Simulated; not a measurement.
# LuKSe2, PBE: a self-consistent calculation at fixed positions

Program: an electronic-structure code (development build), plane waves with its own PAW datasets. The cell is a known structure type with other elements put in, at an estimated volume. It was generated, and needn't be a real material.

## Input

Lengths are in Å, energies in eV and positions fractional. Keys for the starting density, mixing and convergence are left out.

```yaml
crystal:
  lattice:
    - [4.05134, 0.0, 0.0]
    - [-2.02567, 3.508569, 0.0]
    - [-2.02567, 1.169523, 7.479262]
  atoms:
    - { symbol: Lu, position: [0.5, 0.5, 0.5] }
    - { symbol: K, position: [0.0, 0.0, 0.0] }
    - { symbol: Se, position: [0.23369, 0.76631, 0.70107] }
    - { symbol: Se, position: [0.76631, 0.23369, 0.29893] }
kpoints:
  mp_grid: { grid: [5, 5, 3], shift: [0.5, 0.5, 0.0] }
magnetization:
  spin_polarized: false
scf:
  occupations: { method: fermi_dirac }
  lower_state_search: "off"
hamiltonian:
  pseudopotentials: { kind: paw }
  xc: pbe
basis:
  ecutwfc: 420
```

## Result

- Free energy: -27215.1236 eV per cell, -6803.7809 eV per atom (its zero depends on the PAW datasets)
- Energy extrapolated to zero smearing: -27215.1236 eV per cell
- Valence electrons: 66
- k-points at the start of the run: 24
- Spin: not polarised

Electrons near each atom are the smooth valence density's integral over a sphere (radii in Å: Lu 1.40, K 1.40, Se 1.40). The spheres may overlap, only waves up to 11 Å⁻¹ are summed, and the values aren't ionic charges.

| Atom | Electrons |
|---|---|
| Lu 1 | 22.87 |
| K 2 | 7.90 |
| Se 3 | 15.17 |
| Se 4 | 15.17 |

Long-wave Fourier components of the smooth valence density, as its integral over the cell times exp(-iG·r), in electrons:

| h k l | d, Å | Re | Im |
|---|---|---|---|
| 0 0 1 | 7.479 | -24.3 | 0.00 |
| 0 0 2 | 3.740 | 4.78 | 0.00 |
| 1 0 0 | 3.466 | -10.3 | 0.00 |
| 1 -1 -1 | 3.466 | -10.3 | 0.00 |
| 0 1 0 | 3.466 | -10.3 | 0.00 |
| 1 0 -1 | 3.349 | 0.78 | 0.00 |
| 1 -1 0 | 3.349 | 0.78 | 0.00 |
| 0 1 1 | 3.349 | 0.78 | 0.00 |
| 0 1 -1 | 2.975 | 42.1 | 0.00 |
| 1 0 1 | 2.975 | 42.1 | 0.00 |
| 1 -1 -2 | 2.975 | 42.1 | 0.00 |
| 0 1 2 | 2.764 | -1.53 | 0.00 |
| 1 0 -2 | 2.764 | -1.53 | 0.00 |
| 1 -1 1 | 2.764 | -1.53 | 0.00 |

This state isn't known to be the ground state.
